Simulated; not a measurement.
# BO2Cl2, a composed functional: a self-consistent calculation at fixed positions

Program: an electronic-structure code (development build), plane waves with its own PAW datasets. The system is an isolated atom, molecule or cluster in a periodic box.

## Input

Lengths are in Å, energies in eV and positions fractional. Keys for the starting density, mixing and convergence are left out.

```yaml
crystal:
  lattice:
    - [12.378486, 0.0, 0.0]
    - [0.0, 12.378486, 0.0]
    - [0.0, 0.0, 12.378486]
  atoms:
    - { symbol: B, position: [0.5, 0.5, 0.5] }
    - { symbol: O, position: [0.557955307, 0.557955307, 0.557955307] }
    - { symbol: O, position: [0.557955307, 0.442044693, 0.442044693] }
    - { symbol: Cl, position: [0.420656981, 0.579343019, 0.420656981] }
    - { symbol: Cl, position: [0.420656981, 0.420656981, 0.579343019] }
kpoints:
  mp_grid: { grid: [1, 1, 1], shift: [0, 0, 0] }
magnetization:
  spin_polarized: false
scf:
  occupations: { method: fermi_dirac }
hamiltonian:
  pseudopotentials: { kind: paw }
  xc:
    exchange: pbe
    correlation: pbe
    exx: { coeff: 0.449, omega: 0.313 }
total_charge: 1
basis:
  ecutwfc: 420
```

## Result

- Free energy: -3432.6628 eV per cell, -686.5326 eV per atom (its zero depends on the PAW datasets)
- Valence electrons: 28
- k-points at the start of the run: 1
- Spin: not polarised

Electrons near each atom are the smooth valence density's integral over a sphere (radii in Å: B 1.15, O 0.95, Cl 1.28). The spheres may overlap, only waves up to 11 Å⁻¹ are summed, and the values aren't ionic charges.

| Atom | Electrons |
|---|---|
| B 1 | 6.76 |
| O 2 | 5.59 |
| O 3 | 5.59 |
| Cl 4 | 6.14 |
| Cl 5 | 6.14 |

Long-wave Fourier components of the smooth valence density, as its integral over the cell times exp(-iG·r), in electrons:

| h k l | d, Å | Re | Im |
|---|---|---|---|
| 0 0 1 | 12.379 | -24.8 | 0.00 |
| 0 1 0 | 12.379 | -24.8 | 0.00 |
| 1 0 0 | 12.379 | -24.8 | -1.88 |
| 0 1 1 | 8.753 | 23.4 | 0.00 |
| 0 1 -1 | 8.753 | 20.7 | 0.00 |
| 1 0 1 | 8.753 | 22.0 | 1.32 |
| 1 0 -1 | 8.753 | 22.0 | 1.32 |
| 1 1 0 | 8.753 | 22.0 | 1.32 |
| 1 -1 0 | 8.753 | 22.0 | 1.32 |
| 1 1 1 | 7.147 | -20.6 | -2.65 |
| 1 1 -1 | 7.147 | -18.6 | 0.90 |
| 1 -1 1 | 7.147 | -18.6 | 0.90 |
| 1 -1 -1 | 7.147 | -20.6 | -2.65 |
| 0 0 2 | 6.189 | 16.8 | 0.00 |

This state isn't known to be the ground state.
